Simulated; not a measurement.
# Cr2Te2Co2, PBEsol: a self-consistent calculation at fixed positions

Program: an electronic-structure code (development build), plane waves with its own PAW datasets. The cell is a known structure type with other elements put in, at an estimated volume. It was generated, and needn't be a real material.

## Input

Lengths are in Å, energies in eV and positions fractional. Keys for the starting density, mixing and convergence are left out.

```yaml
crystal:
  lattice:
    - [5.146089, 0.0, 0.0]
    - [0.0, 4.95843, 0.0]
    - [0.0, 0.0, 8.679412]
  atoms:
    - { symbol: Cr, position: [0.0, 0.0, 0.5498] }
    - { symbol: Cr, position: [0.5, 0.5, 0.4502] }
    - { symbol: Te, position: [0.0, 0.0, 0.0127] }
    - { symbol: Te, position: [0.5, 0.5, 0.9873] }
    - { symbol: Co, position: [0.0, 0.5, 0.2725] }
    - { symbol: Co, position: [0.5, 0.0, 0.7275] }
kpoints:
  mp_grid: { grid: [4, 4, 2], shift: [0.0, 0.0, 0.5] }
magnetization:
  spin_polarized: false
scf:
  occupations: { method: gaussian, width: 0.0135 }
  lower_state_search: "off"
hamiltonian:
  pseudopotentials: { kind: paw }
  xc: pbesol
basis:
  ecutwfc: 420
```

## Result

- Free energy: -30668.6475 eV per cell, -5111.4413 eV per atom (its zero depends on the PAW datasets)
- Energy extrapolated to zero smearing: -30668.6465 eV per cell
- Valence electrons: 94
- k-points at the start of the run: 9
- Spin: not polarised

Electrons near each atom are the smooth valence density's integral over a sphere (radii in Å: Cr 1.40, Te 1.40, Co 1.39). The spheres may overlap, only waves up to 11 Å⁻¹ are summed, and the values aren't ionic charges.

| Atom | Electrons |
|---|---|
| Cr 1 | 12.48 |
| Cr 2 | 12.48 |
| Te 3 | 13.80 |
| Te 4 | 13.80 |
| Co 5 | 15.82 |
| Co 6 | 15.82 |

Long-wave Fourier components of the smooth valence density, as its integral over the cell times exp(-iG·r), in electrons:

| h k l | d, Å | Re | Im |
|---|---|---|---|
| 0 0 1 | 8.679 | -0.14 | 0.00 |
| 1 0 1 | 4.426 | 0.00 | -23.8 |
| 1 0 -1 | 4.426 | 0.00 | 23.8 |
| 0 0 2 | 4.340 | 14.0 | 0.00 |
| 0 1 1 | 4.305 | 0.00 | 33.5 |
| 0 1 -1 | 4.305 | 0.00 | -33.5 |
| 1 1 0 | 3.571 | 14.6 | 0.00 |
| 1 -1 0 | 3.571 | 14.6 | 0.00 |
| 1 0 2 | 3.317 | 0.00 | -7.18 |
| 1 0 -2 | 3.317 | 0.00 | 7.18 |
| 1 1 1 | 3.302 | 5.23 | 0.00 |
| 1 1 -1 | 3.302 | 5.23 | 0.00 |
| 1 -1 1 | 3.302 | 5.23 | 0.00 |
| 1 -1 -1 | 3.302 | 5.23 | 0.00 |

This state isn't known to be the ground state.
